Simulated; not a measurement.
# V2K2Se2, PBE +U: a self-consistent calculation at fixed positions

Program: an electronic-structure code (development build), plane waves with its own PAW datasets. The cell is a known structure type with other elements put in, at an estimated volume. It was generated, and needn't be a real material.

## Input

Lengths are in Å, energies in eV and positions fractional. Keys for the starting density, mixing and convergence are left out.

```yaml
crystal:
  lattice:
    - [2.136087, 3.699809, 0.0]
    - [-2.136087, 3.699809, 0.0]
    - [0.0, 0.0, 9.530972]
  atoms:
    - { symbol: V, position: [0.3333, 0.3334, 0.75], spin: 2, spin_axis: [1.0, 0.0, 0.0] }
    - { symbol: V, position: [0.6666, 0.6667, 0.25], spin: 2, spin_axis: [-0.5, 0.86602, 0.0] }
    - { symbol: K, position: [0.0, 0.0, 0.0] }
    - { symbol: K, position: [0.0, 0.0, 0.5] }
    - { symbol: Se, position: [0.3333, 0.3334, 0.25] }
    - { symbol: Se, position: [0.6666, 0.6667, 0.75] }
kpoints:
  mp_grid: { grid: [5, 5, 2], shift: [0.0, 0.0, 0.0] }
magnetization:
  noncollinear: true
  spin_orbit: false
scf:
  occupations: { method: fermi_dirac }
hamiltonian:
  pseudopotentials: { kind: paw }
  xc: pbe
  hubbard:
    projectors: all-electron-ortho-atomic
    sites: [{ species: V, l: d, u: 5.11, j: 0.96 }]
basis:
  ecutwfc: 420
```

## Result

- Free energy: -19836.1126 eV per cell, -3306.0188 eV per atom (its zero depends on the PAW datasets)
- Energy extrapolated to zero smearing: -19836.1067 eV per cell
- Valence electrons: 76
- k-points at the start of the run: 26
- Spin: spinor wavefunctions
- Total spin moment of the cell: about (0.3, 0.6, 0.0) μB

Electrons near each atom are the smooth valence density's integral over a sphere (radii in Å: V 1.40, K 1.40, Se 1.40). The spheres may overlap, only waves up to 11 Å⁻¹ are summed, and the values aren't ionic charges. The spin moments are the program's own, under a smooth weight round each atom that overlaps its neighbours', so an atom can show some of a neighbour's spin and they needn't add up to the total.

| Atom | Electrons | Spin moment (x, y, z), μB |
|---|---|---|
| V 1 | 12.16 | 2.09, -0.93, 0.00 |
| V 2 | 12.16 | -1.84, 1.36, 0.00 |
| K 3 | 7.86 | 0.00, 0.01, 0.01 |
| K 4 | 7.86 | 0.00, 0.01, -0.01 |
| Se 5 | 15.30 | -0.02, 0.02, 0.00 |
| Se 6 | 15.30 | 0.03, -0.01, 0.00 |

Eigenvalues of the Hubbard occupation matrices (spin and orbital together):

- V 1 3d: 0.02 0.02 0.02 0.06 0.08 0.08 0.85 0.93 0.96 0.96
- V 2 3d: 0.02 0.02 0.02 0.06 0.08 0.08 0.85 0.93 0.96 0.96

Long-wave Fourier components of the smooth valence density, as its integral over the cell times exp(-iG·r), in electrons:

| h k l | d, Å | Re | Im |
|---|---|---|---|
| 0 0 2 | 4.766 | -34.9 | 0.00 |
| 0 1 0 | 3.700 | -10.1 | 0.01 |
| 1 0 0 | 3.700 | -10.1 | -0.01 |
| 1 1 0 | 3.700 | -10.1 | 0.00 |
| 0 1 1 | 3.449 | -4.63 | 0.00 |
| 0 1 -1 | 3.449 | 4.63 | 0.00 |
| 1 0 1 | 3.449 | -4.71 | 0.00 |
| 1 0 -1 | 3.449 | 4.71 | 0.00 |
| 1 1 1 | 3.449 | 4.64 | 0.00 |
| 1 1 -1 | 3.449 | -4.64 | 0.00 |
| 0 1 2 | 2.922 | 28.9 | -0.01 |
| 0 1 -2 | 2.922 | 28.9 | -0.01 |
| 1 0 2 | 2.922 | 28.9 | 0.01 |
| 1 0 -2 | 2.922 | 28.9 | 0.01 |

This state isn't known to be the ground state.
